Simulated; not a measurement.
# RhH3O, r2SCAN: a self-consistent calculation at fixed positions

Program: an electronic-structure code (development build), plane waves with its own PAW datasets. The system is an isolated atom, molecule or cluster in a periodic box.

## Input

Lengths are in Å, energies in eV and positions fractional. Keys for the starting density, mixing and convergence are left out.

```yaml
crystal:
  lattice:
    - [11.112345, 0.0, 0.0]
    - [0.0, 11.040851, 0.0]
    - [0.0, 0.0, 10.474761]
  atoms:
    - { symbol: Rh, position: [0.498960521, 0.511538594, 0.494279478] }
    - { symbol: H, position: [0.480405235, 0.370567655, 0.5422838] }
    - { symbol: H, position: [0.49376077, 0.629432345, 0.609405659] }
    - { symbol: H, position: [0.368183524, 0.530838235, 0.393750279] }
    - { symbol: O, position: [0.631816476, 0.542867386, 0.390594341] }
kpoints:
  mp_grid: { grid: [1, 1, 1], shift: [0.0, 0.0, 0.0] }
magnetization:
  spin_polarized: false
scf:
  occupations: { method: fermi_dirac }
  lower_state_search: "off"
hamiltonian:
  pseudopotentials: { kind: paw }
  xc: r2scan
basis:
  ecutwfc: 500
```

## Result

- Free energy: -7025.1519 eV per cell, -1405.0304 eV per atom (its zero depends on the PAW datasets)
- Energy extrapolated to zero smearing: -7025.1514 eV per cell
- Valence electrons: 26
- k-points at the start of the run: 1
- Spin: not polarised

Electrons near each atom are the smooth valence density's integral over a sphere (radii in Å: Rh 1.40, H 0.66, O 0.95). The spheres may overlap, only waves up to 11 Å⁻¹ are summed, and the values aren't ionic charges.

| Atom | Electrons |
|---|---|
| Rh 1 | 16.25 |
| H 2 | 0.63 |
| H 3 | 0.56 |
| H 4 | 0.54 |
| O 5 | 5.41 |

Long-wave Fourier components of the smooth valence density, as its integral over the cell times exp(-iG·r), in electrons:

| h k l | d, Å | Re | Im |
|---|---|---|---|
| 1 0 0 | 11.112 | -22.8 | 3.52 |
| 0 1 0 | 11.041 | -24.2 | 2.97 |
| 0 0 1 | 10.475 | -23.1 | -4.18 |
| 1 1 0 | 7.832 | 20.1 | -5.65 |
| 1 -1 0 | 7.832 | 22.3 | -1.01 |
| 1 0 1 | 7.622 | 23.0 | 0.09 |
| 1 0 -1 | 7.622 | 18.2 | -5.24 |
| 0 1 1 | 7.599 | 22.5 | 1.80 |
| 0 1 -1 | 7.599 | 20.7 | -6.50 |
| 1 1 1 | 6.273 | -21.2 | 2.21 |
| 1 1 -1 | 6.273 | -15.7 | 6.38 |
| 1 -1 1 | 6.273 | -21.7 | -2.77 |
| 1 -1 -1 | 6.273 | -18.4 | 3.95 |
| 2 0 0 | 5.556 | 15.6 | -4.22 |

This state isn't known to be the ground state.
